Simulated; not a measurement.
# Cr8As6, PBE: a self-consistent calculation at fixed positions

Program: an electronic-structure code (development build), plane waves with its own PAW datasets. The cell is a slab in vacuum. It was generated, and needn't be a real material.

## Input

Lengths are in Å, energies in eV and positions fractional. Keys for the starting density, mixing and convergence are left out.

```yaml
crystal:
  lattice:
    - [9.215608, 0.0, 0.0]
    - [-0.048901, 3.530827, 0.0]
    - [0.0, 0.0, 19.119881]
  atoms:
    - { symbol: Cr, position: [0.591216, 0.493348, 0.139047] }
    - { symbol: As, position: [0.744436, 0.469438, 0.251951] }
    - { symbol: Cr, position: [0.832092, 0.983801, 0.322414] }
    - { symbol: As, position: [0.089025, 0.994993, 0.278829] }
    - { symbol: Cr, position: [0.509969, 0.004573, 0.02748] }
    - { symbol: Cr, position: [0.336165, 0.498373, 0.067512] }
    - { symbol: As, position: [0.054454, 0.49325, 0.123161] }
    - { symbol: Cr, position: [0.5518, 0.954166, 0.259407] }
    - { symbol: As, position: [0.413049, 0.461883, 0.323894] }
    - { symbol: As, position: [0.415624, 0.013327, 0.152024] }
    - { symbol: As, position: [0.746827, 0.960489, 0.06765] }
    - { symbol: Cr, position: [0.000551, 0.951515, 0.020999] }
    - { symbol: Cr, position: [0.893827, 0.953912, 0.17907] }
    - { symbol: Cr, position: [0.242873, 0.464236, 0.2174] }
kpoints:
  mp_grid: { grid: [2, 5, 1], shift: [0.5, 0.0, 0.0] }
magnetization:
  spin_polarized: false
scf:
  occupations: { method: fermi_dirac }
  lower_state_search: "off"
hamiltonian:
  pseudopotentials: { kind: paw }
  xc: pbe
basis:
  ecutwfc: 420
```

## Result

- Free energy: -56147.0970 eV per cell, -4010.5069 eV per atom (its zero depends on the PAW datasets)
- Energy extrapolated to zero smearing: -56146.5633 eV per cell
- Valence electrons: 202
- k-points at the start of the run: 5
- Spin: not polarised

Electrons near each atom are the smooth valence density's integral over a sphere (radii in Å: Cr 1.40, As 1.40). The spheres may overlap, only waves up to 11 Å⁻¹ are summed, and the values aren't ionic charges.

| Atom | Electrons |
|---|---|
| Cr 1 | 13.49 |
| As 2 | 14.47 |
| Cr 3 | 13.28 |
| As 4 | 14.02 |
| Cr 5 | 13.32 |
| Cr 6 | 13.28 |
| As 7 | 14.14 |
| Cr 8 | 13.48 |
| As 9 | 13.95 |
| As 10 | 14.56 |
| As 11 | 14.22 |
| Cr 12 | 12.89 |
| Cr 13 | 13.33 |
| Cr 14 | 13.29 |

Long-wave Fourier components of the smooth valence density, as its integral over the cell times exp(-iG·r), in electrons:

| h k l | d, Å | Re | Im |
|---|---|---|---|
| 0 0 1 | 19.120 | 73.9 | -144 |
| 0 0 2 | 9.560 | -41.5 | -56.5 |
| 1 0 0 | 9.215 | -12.9 | 8.77 |
| 1 0 1 | 8.301 | 1.53 | 9.30 |
| 1 0 -1 | 8.301 | -12.0 | -8.26 |
| 1 0 2 | 6.635 | -2.28 | 1.74 |
| 1 0 -2 | 6.635 | 1.82 | -8.41 |
| 0 0 3 | 6.373 | 12.9 | -0.34 |
| 1 0 3 | 5.242 | -3.64 | 12.2 |
| 1 0 -3 | 5.242 | 1.62 | -0.50 |
| 0 0 4 | 4.780 | 15.2 | -41.7 |
| 2 0 0 | 4.607 | 18.8 | 12.7 |
| 2 0 1 | 4.479 | 24.9 | -5.45 |
| 2 0 -1 | 4.479 | 9.16 | 3.96 |

This state isn't known to be the ground state.
